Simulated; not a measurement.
# KNdS2, r2SCAN: a self-consistent calculation at fixed positions

Program: an electronic-structure code (development build), plane waves with its own PAW datasets. The cell matches entry 2020009 of the Crystallography Open Database, at 1.024 times its volume per atom.

## Input

Lengths are in Å, energies in eV and positions fractional. Keys for the starting density, mixing and convergence are left out.

```yaml
crystal:
  lattice:
    - [4.195541, 0.0, 0.0]
    - [-2.097771, 3.633448, 0.0]
    - [-2.097771, 1.211149, 7.357638]
  atoms:
    - { symbol: K, position: [0.0, 0.0, 0.0] }
    - { symbol: Nd, position: [0.5, 0.5, 0.5] }
    - { symbol: S, position: [0.23595, 0.76405, 0.70785] }
    - { symbol: S, position: [0.76405, 0.23595, 0.29215] }
kpoints:
  mp_grid: { grid: [5, 5, 3], shift: [0.5, 0.5, 0.5] }
magnetization:
  spin_polarized: false
scf:
  occupations: { method: fermi_dirac }
  lower_state_search: standard
hamiltonian:
  pseudopotentials: { kind: paw }
  xc: r2scan
basis:
  ecutwfc: 500
```

## Result

- Free energy: -10704.9528 eV per cell, -2676.2382 eV per atom (its zero depends on the PAW datasets)
- Energy extrapolated to zero smearing: -10704.7706 eV per cell
- Valence electrons: 35
- k-points at the start of the run: 24
- Spin: not polarised

Electrons near each atom are the smooth valence density's integral over a sphere (radii in Å: K 1.40, Nd 1.40, S 1.32). The spheres may overlap, only waves up to 11 Å⁻¹ are summed, and the values aren't ionic charges.

| Atom | Electrons |
|---|---|
| K 1 | 7.84 |
| Nd 2 | 11.42 |
| S 3 | 5.37 |
| S 4 | 5.37 |

Long-wave Fourier components of the smooth valence density, as its integral over the cell times exp(-iG·r), in electrons:

| h k l | d, Å | Re | Im |
|---|---|---|---|
| 0 0 1 | 7.358 | -6.86 | 0.00 |
| 0 0 2 | 3.679 | 7.78 | 0.00 |
| 1 0 0 | 3.585 | -1.41 | 0.00 |
| 1 -1 -1 | 3.585 | -1.41 | 0.00 |
| 0 1 0 | 3.585 | -1.41 | 0.00 |
| 1 0 -1 | 3.451 | 6.69 | 0.00 |
| 1 -1 0 | 3.451 | 6.69 | 0.00 |
| 0 1 1 | 3.451 | 6.69 | 0.00 |
| 1 0 1 | 3.035 | 16.9 | 0.00 |
| 0 1 -1 | 3.035 | 16.9 | 0.00 |
| 1 -1 -2 | 3.035 | 16.9 | 0.00 |
| 1 0 -2 | 2.805 | 0.77 | 0.00 |
| 0 1 2 | 2.805 | 0.77 | 0.00 |
| 1 -1 1 | 2.805 | 0.77 | 0.00 |

This state isn't known to be the ground state.
